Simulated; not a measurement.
# Lu2Fe4O8, PBE +U: a self-consistent calculation at fixed positions

Program: an electronic-structure code (development build), plane waves with its own PAW datasets. The cell matches entry 9007824 of the Crystallography Open Database, at 1.015 times its volume per atom.

## Input

Lengths are in Å, energies in eV and positions fractional. Keys for the starting density, mixing and convergence are left out.

```yaml
crystal:
  lattice:
    - [1.72895552, -0.99820724, 16.93813588]
    - [-1.72895552, 0.99821729, 8.46906794]
    - [1.72895552, 2.99464181, 0.0]
  atoms:
    - { symbol: Lu, position: [0.0, 0.0, 0.0] }
    - { symbol: Lu, position: [0.5, 0.0, 0.5] }
    - { symbol: Fe, position: [0.21518, 0.21518, 0.0], spin: 4.0 }
    - { symbol: Fe, position: [0.71518, 0.21518, 0.5], spin: -4.0 }
    - { symbol: Fe, position: [0.28482, 0.78482, 0.5], spin: 4.0 }
    - { symbol: Fe, position: [0.78482, 0.78482, 0.0], spin: -4.0 }
    - { symbol: O, position: [0.1281, 0.1281, 0.0] }
    - { symbol: O, position: [0.6281, 0.1281, 0.5] }
    - { symbol: O, position: [0.3719, 0.8719, 0.5] }
    - { symbol: O, position: [0.8719, 0.8719, 0.0] }
    - { symbol: O, position: [0.2926, 0.2926, 0.0] }
    - { symbol: O, position: [0.7926, 0.2926, 0.5] }
    - { symbol: O, position: [0.2074, 0.7074, 0.5] }
    - { symbol: O, position: [0.7074, 0.7074, 0.0] }
kpoints:
  mp_grid: { grid: [3, 6, 5], shift: [0.0, 0.0, 0.0] }
magnetization:
  spin_polarized: true
scf:
  occupations: { method: cold, width: 0.1862 }
hamiltonian:
  pseudopotentials: { kind: paw }
  xc: pbe
  hubbard:
    projectors: all-electron-ortho-atomic
    sites: [{ species: Fe, l: d, u_eff: 1.56 }]
basis:
  ecutwfc: 420
```

## Result

- Free energy: -51931.4024 eV per cell, -3709.3859 eV per atom (its zero depends on the PAW datasets)
- Energy extrapolated to zero smearing: -51931.4065 eV per cell
- Valence electrons: 162
- k-points at the start of the run: 46 (the crystal's symmetry wasn't imposed)
- Spin: collinear
- Total spin moment of the cell: about 0.0 μB

Electrons near each atom are the smooth valence density's integral over a sphere (radii in Å: Lu 1.40, Fe 1.40, O 0.95). The spheres may overlap, only waves up to 11 Å⁻¹ are summed, and the values aren't ionic charges. The spin moments are the program's own, from other spheres that don't overlap.

| Atom | Electrons | Spin moment, μB |
|---|---|---|
| Lu 1 | 23.08 | 0.00 |
| Lu 2 | 23.08 | 0.00 |
| Fe 3 | 15.65 | 3.45 |
| Fe 4 | 15.65 | -3.45 |
| Fe 5 | 15.63 | 3.49 |
| Fe 6 | 15.63 | -3.49 |
| O 7 | 5.69 | 0.14 |
| O 8 | 5.69 | -0.14 |
| O 9 | 5.70 | 0.12 |
| O 10 | 5.70 | -0.12 |
| O 11 | 5.75 | 0.08 |
| O 12 | 5.75 | -0.08 |
| O 13 | 5.76 | 0.09 |
| O 14 | 5.76 | -0.09 |

Long-wave Fourier components of the smooth valence density, as its integral over the cell times exp(-iG·r), in electrons:

| h k l | d, Å | Re | Im |
|---|---|---|---|
| 2 1 0 | 8.469 | 9.49 | 0.01 |
| 4 2 0 | 4.234 | 30.2 | 0.02 |
| 1 0 -1 | 2.974 | 51.7 | -0.04 |
| 0 1 0 | 2.974 | 51.6 | -0.14 |
| 1 0 1 | 2.974 | 51.7 | -0.04 |
| 1 1 1 | 2.915 | -22.4 | -0.01 |
| 2 0 0 | 2.915 | -22.4 | -0.01 |
| 1 1 -1 | 2.915 | -22.4 | -0.01 |
| 6 3 0 | 2.823 | 71.6 | -0.01 |
| 3 1 -1 | 2.709 | 50.9 | 0.01 |
| 2 2 0 | 2.709 | 51.0 | 0.12 |
| 3 1 1 | 2.709 | 50.9 | 0.01 |
| 3 2 1 | 2.580 | 41.8 | -0.03 |
| 4 1 0 | 2.580 | 41.8 | -0.05 |

This state isn't known to be the ground state.
